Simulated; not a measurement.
# Tl5Sr2Si4, PBE: a self-consistent calculation at fixed positions

Program: an electronic-structure code (development build), plane waves with its own PAW datasets. The cell is a known structure type with other elements put in, then strained and with its atoms displaced. It was generated, and needn't be a real material.

## Input

Lengths are in Å, energies in eV and positions fractional. Keys for the starting density, mixing and convergence are left out.

```yaml
crystal:
  lattice:
    - [-6.809671, -0.118804, -0.032555]
    - [3.439011, 0.104528, 7.190783]
    - [3.512182, 6.13197, 0.055119]
  atoms:
    - { symbol: Tl, position: [0.226048, 0.481517, 0.506842] }
    - { symbol: Tl, position: [0.749675, 0.503377, 0.503645] }
    - { symbol: Tl, position: [0.975862, 0.985286, 0.500921] }
    - { symbol: Tl, position: [0.448785, 0.018037, 0.463893] }
    - { symbol: Tl, position: [0.446454, 0.991545, 0.96811] }
    - { symbol: Sr, position: [0.142198, 0.286817, 0.000914] }
    - { symbol: Sr, position: [0.860916, 0.701868, 0.010962] }
    - { symbol: Si, position: [0.507388, 0.277434, 0.705808] }
    - { symbol: Si, position: [0.795195, 0.290194, 0.321513] }
    - { symbol: Si, position: [0.536099, 0.746158, 0.320839] }
    - { symbol: Si, position: [0.200215, 0.718224, 0.680179] }
kpoints:
  mp_grid: { grid: [4, 3, 3], shift: [0.5, 0.5, 0.0] }
magnetization:
  spin_polarized: false
scf:
  occupations: { method: fermi_dirac, width: 0.09 }
  lower_state_search: "off"
hamiltonian:
  pseudopotentials: { kind: paw }
  xc: pbe
basis:
  ecutwfc: 420
```

## Result

- Free energy: -66848.0723 eV per cell, -6077.0975 eV per atom (its zero depends on the PAW datasets)
- Energy extrapolated to zero smearing: -66847.9909 eV per cell
- Valence electrons: 101
- k-points at the start of the run: 18
- Spin: not polarised

Electrons near each atom are the smooth valence density's integral over a sphere (radii in Å: Tl 1.40, Sr 1.40, Si 1.40). The spheres may overlap, only waves up to 11 Å⁻¹ are summed, and the values aren't ionic charges.

| Atom | Electrons |
|---|---|
| Tl 1 | 11.56 |
| Tl 2 | 11.61 |
| Tl 3 | 11.41 |
| Tl 4 | 11.36 |
| Tl 5 | 11.42 |
| Sr 6 | 7.94 |
| Sr 7 | 7.95 |
| Si 8 | 3.25 |
| Si 9 | 3.31 |
| Si 10 | 3.19 |
| Si 11 | 3.30 |

Long-wave Fourier components of the smooth valence density, as its integral over the cell times exp(-iG·r), in electrons:

| h k l | d, Å | Re | Im |
|---|---|---|---|
| 0 1 0 | 7.174 | 4.90 | -0.78 |
| 0 0 1 | 6.069 | -21.8 | 0.09 |
| 1 -1 -1 | 5.586 | -4.90 | 0.51 |
| 1 0 -1 | 5.529 | -7.14 | -2.21 |
| 1 -1 0 | 5.421 | -5.21 | -7.44 |
| 1 0 0 | 5.413 | -2.42 | -4.40 |
| 0 1 1 | 4.662 | 7.11 | 0.14 |
| 0 1 -1 | 4.605 | 6.46 | 2.03 |
| 1 -2 -1 | 3.773 | -15.9 | 3.30 |
| 1 1 -1 | 3.721 | -12.4 | -4.53 |
| 1 -2 0 | 3.706 | -14.6 | -5.63 |
| 1 1 0 | 3.699 | -17.4 | -3.54 |
| 0 2 0 | 3.587 | 24.9 | 2.03 |
| 1 -1 -2 | 3.443 | 1.93 | 2.06 |

This state isn't known to be the ground state.
